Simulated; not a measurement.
# Tm2Cd4, PBE: a self-consistent calculation at fixed positions

Program: an electronic-structure code (development build), plane waves with its own PAW datasets. The cell is strained, with displaced atoms. It was generated, and needn't be a real material.

## Input

Lengths are in Å, energies in eV and positions fractional. Keys for the starting density, mixing and convergence are left out.

```yaml
crystal:
  lattice:
    - [2.299497, 4.286887, 0.045388]
    - [-2.356252, 4.319655, 0.004286]
    - [0.057491, 0.040116, 6.655646]
  atoms:
    - { symbol: Tm, position: [0.997082, 0.988423, 0.000846] }
    - { symbol: Tm, position: [0.992632, 0.015288, 0.519739] }
    - { symbol: Cd, position: [0.32074, 0.343638, 0.212159] }
    - { symbol: Cd, position: [0.317442, 0.320928, 0.711693] }
    - { symbol: Cd, position: [0.650854, 0.690015, 0.306315] }
    - { symbol: Cd, position: [0.682468, 0.647415, 0.815095] }
kpoints:
  mp_grid: { grid: [5, 5, 3], shift: [0.5, 0.5, 0.0] }
magnetization:
  spin_polarized: false
scf:
  occupations: { method: fermi_dirac }
  lower_state_search: "off"
hamiltonian:
  pseudopotentials: { kind: paw }
  xc: pbe
basis:
  ecutwfc: 420
```

## Result

- Free energy: -58841.6885 eV per cell, -9806.9481 eV per atom (its zero depends on the PAW datasets)
- Energy extrapolated to zero smearing: -58841.3207 eV per cell
- Valence electrons: 126
- k-points at the start of the run: 38
- Spin: not polarised

Electrons near each atom are the smooth valence density's integral over a sphere (radii in Å: Tm 1.40, Cd 1.40). The spheres may overlap, only waves up to 11 Å⁻¹ are summed, and the values aren't ionic charges.

| Atom | Electrons |
|---|---|
| Tm 1 | 20.96 |
| Tm 2 | 20.95 |
| Cd 3 | 18.87 |
| Cd 4 | 18.91 |
| Cd 5 | 18.87 |
| Cd 6 | 18.92 |

Long-wave Fourier components of the smooth valence density, as its integral over the cell times exp(-iG·r), in electrons:

| h k l | d, Å | Re | Im |
|---|---|---|---|
| 0 0 1 | 6.654 | 1.04 | 2.09 |
| 1 1 0 | 4.303 | 1.75 | -0.79 |
| 0 1 0 | 4.118 | 5.28 | -0.51 |
| 1 0 0 | 4.071 | 7.25 | -0.27 |
| 1 1 1 | 3.633 | 2.28 | 3.00 |
| 1 1 -1 | 3.594 | -1.22 | 0.77 |
| 0 1 -1 | 3.517 | -5.20 | 2.33 |
| 1 0 1 | 3.506 | -0.42 | 5.61 |
| 0 1 1 | 3.486 | 1.39 | 3.84 |
| 1 0 -1 | 3.441 | 1.74 | -3.98 |
| 0 0 2 | 3.327 | -13.4 | 2.33 |
| 1 1 2 | 2.647 | 73.8 | -7.65 |
| 1 1 -2 | 2.617 | 26.6 | 3.93 |
| 1 0 2 | 2.603 | 21.9 | -1.84 |

This state isn't known to be the ground state.
